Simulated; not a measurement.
# NaBiCs2Cl6, Hartree-Fock: a self-consistent calculation at fixed positions

Program: an electronic-structure code (development build), plane waves with its own PAW datasets. The cell matches entry 4002957 of the Crystallography Open Database, at 0.993 times its volume per atom.

## Input

Lengths are in Å, energies in eV and positions fractional. Keys for the starting density, mixing and convergence are left out.

```yaml
crystal:
  lattice:
    - [0.0, 5.408065, 5.408065]
    - [5.408065, 0.0, 5.408065]
    - [5.408065, 5.408065, 0.0]
  atoms:
    - { symbol: Na, position: [0.0, 0.0, 0.0] }
    - { symbol: Bi, position: [0.5, 0.5, 0.5] }
    - { symbol: Cs, position: [0.25, 0.25, 0.25] }
    - { symbol: Cs, position: [0.75, 0.75, 0.75] }
    - { symbol: Cl, position: [0.7477, 0.2523, 0.2523] }
    - { symbol: Cl, position: [0.2523, 0.7477, 0.2523] }
    - { symbol: Cl, position: [0.2523, 0.7477, 0.7477] }
    - { symbol: Cl, position: [0.7477, 0.2523, 0.7477] }
    - { symbol: Cl, position: [0.2523, 0.2523, 0.7477] }
    - { symbol: Cl, position: [0.7477, 0.7477, 0.2523] }
kpoints:
  mp_grid: { grid: [2, 2, 2], shift: [0, 0, 0] }
magnetization:
  spin_polarized: false
scf:
  occupations: { method: fermi_dirac }
hamiltonian:
  pseudopotentials: { kind: paw }
  xc: hf
basis:
  ecutwfc: 420
```

## Result

The hybrid ran on the mesh above. Its free energy and density were then corrected to a 3×3×3 mesh, by adding the change that a PBE run showed between the two meshes.

- Free energy: -31355.9989 eV per cell, -3135.5999 eV per atom (its zero depends on the PAW datasets)
- Valence electrons: 84
- k-points at the start of the run: 3
- Spin: not polarised

Electrons near each atom are the smooth valence density's integral over a sphere (radii in Å: Na 1.40, Bi 1.40, Cs 1.40, Cl 1.28). The spheres may overlap, only waves up to 11 Å⁻¹ are summed, and the values aren't ionic charges.

| Atom | Electrons |
|---|---|
| Na 1 | 8.28 |
| Bi 2 | 12.40 |
| Cs 3 | 6.65 |
| Cs 4 | 6.65 |
| Cl 5 | 6.29 |
| Cl 6 | 6.29 |
| Cl 7 | 6.29 |
| Cl 8 | 6.29 |
| Cl 9 | 6.29 |
| Cl 10 | 6.29 |

Long-wave Fourier components of the smooth valence density, as its integral over the cell times exp(-iG·r), in electrons:

| h k l | d, Å | Re | Im |
|---|---|---|---|
| 0 0 1 | 6.245 | -4.67 | 0.00 |
| 0 1 0 | 6.245 | -4.67 | 0.00 |
| 1 0 0 | 6.245 | -4.67 | 0.00 |
| 1 1 1 | 6.245 | -4.67 | 0.00 |
| 0 1 1 | 5.408 | 18.8 | 0.00 |
| 1 0 1 | 5.408 | 18.8 | 0.00 |
| 1 1 0 | 5.408 | 18.8 | 0.00 |
| 0 1 -1 | 3.824 | 16.1 | 0.00 |
| 1 0 -1 | 3.824 | 16.1 | 0.00 |
| 1 1 2 | 3.824 | 16.1 | 0.00 |
| 1 2 1 | 3.824 | 16.1 | 0.00 |
| 1 -1 0 | 3.824 | 16.1 | 0.00 |
| 2 1 1 | 3.824 | 16.1 | 0.00 |
| 0 1 2 | 3.261 | -1.42 | 0.00 |

This state isn't known to be the ground state.
